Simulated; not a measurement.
# PtGeHf, r2SCAN: a self-consistent calculation at fixed positions

Program: an electronic-structure code (development build), plane waves with its own PAW datasets. The cell is a known structure type with other elements put in, at an estimated volume. It was generated, and needn't be a real material.

## Input

Lengths are in Å, energies in eV and positions fractional. Keys for the starting density, mixing and convergence are left out.

```yaml
crystal:
  lattice:
    - [0.0, 3.041502, 3.041502]
    - [3.041502, 0.0, 3.041502]
    - [3.041502, 3.041502, 0.0]
  atoms:
    - { symbol: Pt, position: [0.5, 0.5, 0.5] }
    - { symbol: Ge, position: [0.0, 0.0, 0.0] }
    - { symbol: Hf, position: [0.25, 0.25, 0.25] }
kpoints:
  mp_grid: { grid: [5, 5, 5], shift: [0.0, 0.0, 0.0] }
magnetization:
  spin_polarized: false
scf:
  occupations: { method: fermi_dirac }
  lower_state_search: "off"
hamiltonian:
  pseudopotentials: { kind: paw }
  xc: r2scan
basis:
  ecutwfc: 500
```

## Result

- Free energy: -32573.8130 eV per cell, -10857.9377 eV per atom (its zero depends on the PAW datasets)
- Energy extrapolated to zero smearing: -32573.7920 eV per cell
- Valence electrons: 58
- k-points at the start of the run: 10
- Spin: not polarised

Electrons near each atom are the smooth valence density's integral over a sphere (radii in Å: Pt 1.40, Ge 1.40, Hf 1.40). The spheres may overlap, only waves up to 11 Å⁻¹ are summed, and the values aren't ionic charges.

| Atom | Electrons |
|---|---|
| Pt 1 | 17.19 |
| Ge 2 | 13.17 |
| Hf 3 | 24.39 |

Long-wave Fourier components of the smooth valence density, as the integral over the cell of the density times exp(-iG·r), in electrons:

| h k l | d, Å | Re | Im |
|---|---|---|---|
| 0 0 1 | 3.512 | -1.85 | -19.1 |
| 0 1 0 | 3.512 | -1.85 | -19.1 |
| 1 0 0 | 3.512 | -1.85 | -19.1 |
| 1 1 1 | 3.512 | -1.85 | 19.1 |
| 0 1 1 | 3.042 | 3.21 | 0.00 |
| 1 0 1 | 3.042 | 3.21 | 0.00 |
| 1 1 0 | 3.042 | 3.21 | 0.00 |
| 0 1 -1 | 2.151 | 28.1 | 0.00 |
| 1 0 -1 | 2.151 | 28.1 | 0.00 |
| 1 1 2 | 2.151 | 28.1 | 0.00 |
| 1 2 1 | 2.151 | 28.1 | 0.00 |
| 1 -1 0 | 2.151 | 28.1 | 0.00 |
| 2 1 1 | 2.151 | 28.1 | 0.00 |
| 0 1 2 | 1.834 | 1.37 | 10.8 |

This state isn't known to be the ground state.
